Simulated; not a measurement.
# Lu4In4Rh4, PBE: a self-consistent calculation at fixed positions

Program: an electronic-structure code (development build), plane waves with its own PAW datasets. The cell is a slab in vacuum. It was generated, and needn't be a real material.

## Input

Lengths are in Å, energies in eV and positions fractional. Keys for the starting density, mixing and convergence are left out.

```yaml
crystal:
  lattice:
    - [4.140903, 0.0, 0.0]
    - [-0.305458, 8.249487, 0.0]
    - [0.0, 0.0, 23.55353815]
  atoms:
    - { symbol: Lu, position: [0.24074, 0.830431, 0.39284224] }
    - { symbol: Lu, position: [0.754238, 0.276306, 0.51604964] }
    - { symbol: Lu, position: [0.223848, 0.647066, 0.52845476] }
    - { symbol: Lu, position: [0.783897, 0.183816, 0.36087996] }
    - { symbol: In, position: [0.232239, 0.435906, 0.41380661] }
    - { symbol: In, position: [0.756672, 0.936847, 0.48633074] }
    - { symbol: In, position: [0.23317, 0.028002, 0.56924775] }
    - { symbol: In, position: [0.725166, 0.566821, 0.63912004] }
    - { symbol: Rh, position: [0.248188, 0.333338, 0.60071768] }
    - { symbol: Rh, position: [0.739759, 0.836775, 0.60313647] }
    - { symbol: Rh, position: [0.183078, 0.134816, 0.44559474] }
    - { symbol: Rh, position: [0.746858, 0.608992, 0.45497477] }
kpoints:
  mp_grid: { grid: [4, 3, 1], shift: [0.5, 0.5, 0.0] }
magnetization:
  spin_polarized: false
scf:
  occupations: { method: fermi_dirac }
  lower_state_search: "off"
hamiltonian:
  pseudopotentials: { kind: paw }
  xc: pbe
efield:
  axis: 3
  dipole_correction: true
basis:
  ecutwfc: 420
```

## Result

- Free energy: -106933.3893 eV per cell, -8911.1158 eV per atom (its zero depends on the PAW datasets)
- Energy extrapolated to zero smearing: -106933.2177 eV per cell
- Valence electrons: 220
- k-points at the start of the run: 6
- Spin: not polarised

Electrons near each atom are the smooth valence density's integral over a sphere (radii in Å: Lu 1.40, In 1.40, Rh 1.40). The spheres may overlap, only waves up to 11 Å⁻¹ are summed, and the values aren't ionic charges.

| Atom | Electrons |
|---|---|
| Lu 1 | 22.76 |
| Lu 2 | 22.92 |
| Lu 3 | 22.91 |
| Lu 4 | 22.80 |
| In 5 | 11.65 |
| In 6 | 11.74 |
| In 7 | 11.64 |
| In 8 | 11.52 |
| Rh 9 | 16.12 |
| Rh 10 | 16.26 |
| Rh 11 | 16.49 |
| Rh 12 | 16.35 |

Long-wave Fourier components of the smooth valence density, as its integral over the cell times exp(-iG·r), in electrons:

| h k l | d, Å | Re | Im |
|---|---|---|---|
| 0 0 1 | 23.553 | -187 | -10.2 |
| 0 0 2 | 11.777 | 108 | 13.1 |
| 0 1 0 | 8.249 | 2.22 | -4.65 |
| 0 0 3 | 7.851 | -23.6 | -7.03 |
| 0 1 1 | 7.786 | -11.2 | -13.2 |
| 0 1 -1 | 7.786 | 9.99 | 17.9 |
| 0 1 2 | 6.757 | 7.72 | 21.2 |
| 0 1 -2 | 6.757 | -14.8 | -17.1 |
| 0 0 4 | 5.888 | -27.2 | -3.50 |
| 0 1 3 | 5.687 | 7.47 | -12.1 |
| 0 1 -3 | 5.687 | 9.37 | 5.28 |
| 0 1 4 | 4.793 | -23.2 | -8.02 |
| 0 1 -4 | 4.793 | -0.49 | 5.93 |
| 0 0 5 | 4.711 | 33.1 | 11.6 |

This state isn't known to be the ground state.
